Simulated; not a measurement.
# Cl2Au4H4Sm2, r2SCAN: a self-consistent calculation at fixed positions

Program: an electronic-structure code (development build), plane waves with its own PAW datasets. The cell is disordered. It was generated, and needn't be a real material.

## Input

Lengths are in Å, energies in eV and positions fractional. Keys for the starting density, mixing and convergence are left out.

```yaml
crystal:
  lattice:
    - [6.424512, -0.092236, -0.281079]
    - [-0.143793, 5.636951, -0.125627]
    - [0.612078, 0.508399, 5.474195]
  atoms:
    - { symbol: Cl, position: [0.707609, 0.135518, 0.320598] }
    - { symbol: Cl, position: [0.682143, 0.766996, 0.174377] }
    - { symbol: Au, position: [0.389495, 0.462422, 0.28548] }
    - { symbol: Au, position: [0.115727, 0.985707, 0.923794] }
    - { symbol: H, position: [0.397276, 0.854803, 0.763225] }
    - { symbol: H, position: [0.619061, 0.852736, 0.644956] }
    - { symbol: Sm, position: [0.540547, 0.267713, 0.788865] }
    - { symbol: Sm, position: [0.978065, 0.63444, 0.547045] }
    - { symbol: Au, position: [0.342089, 0.975553, 0.326214] }
    - { symbol: Au, position: [0.930333, 0.424394, 0.062253] }
    - { symbol: H, position: [0.115142, 0.155562, 0.517714] }
    - { symbol: H, position: [0.920351, 0.941252, 0.231302] }
kpoints:
  mp_grid: { grid: [3, 3, 3], shift: [0.0, 0.5, 0.0] }
magnetization:
  spin_polarized: false
scf:
  occupations: { method: gaussian, width: 0.0114 }
  lower_state_search: standard
hamiltonian:
  pseudopotentials: { kind: paw }
  xc: r2scan
basis:
  ecutwfc: 500
```

## Result

- Free energy: -71388.6122 eV per cell, -5949.0510 eV per atom (its zero depends on the PAW datasets)
- Energy extrapolated to zero smearing: -71388.6122 eV per cell
- Valence electrons: 126
- k-points at the start of the run: 14
- Spin: not polarised

Electrons near each atom are the smooth valence density's integral over a sphere (radii in Å: Cl 1.28, Au 1.40, H 0.66, Sm 1.40). The spheres may overlap, only waves up to 11 Å⁻¹ are summed, and the values aren't ionic charges.

| Atom | Electrons |
|---|---|
| Cl 1 | 6.50 |
| Cl 2 | 6.41 |
| Au 3 | 17.89 |
| Au 4 | 17.80 |
| H 5 | 0.53 |
| H 6 | 0.58 |
| Sm 7 | 13.66 |
| Sm 8 | 13.67 |
| Au 9 | 17.90 |
| Au 10 | 17.92 |
| H 11 | 0.52 |
| H 12 | 0.59 |

Long-wave Fourier components of the smooth valence density, as its integral over the cell times exp(-iG·r), in electrons:

| h k l | d, Å | Re | Im |
|---|---|---|---|
| 1 0 0 | 6.411 | 2.16 | -12.8 |
| 0 1 0 | 5.622 | -1.18 | -8.08 |
| 0 0 1 | 5.506 | 8.25 | -22.2 |
| 1 0 1 | 4.327 | 6.80 | 16.5 |
| 1 -1 0 | 4.321 | -8.57 | -29.4 |
| 1 1 0 | 4.139 | -1.40 | -2.90 |
| 0 1 1 | 4.079 | 6.22 | -5.35 |
| 1 0 -1 | 4.042 | 22.1 | -7.67 |
| 0 1 -1 | 3.804 | -1.55 | -17.4 |
| 1 1 1 | 3.472 | 0.47 | -12.1 |
| 1 -1 -1 | 3.411 | -11.4 | -1.16 |
| 1 -1 1 | 3.387 | 20.2 | 1.46 |
| 2 0 0 | 3.206 | 18.4 | 13.7 |
| 1 1 -1 | 3.166 | 15.4 | -23.4 |

This state isn't known to be the ground state.
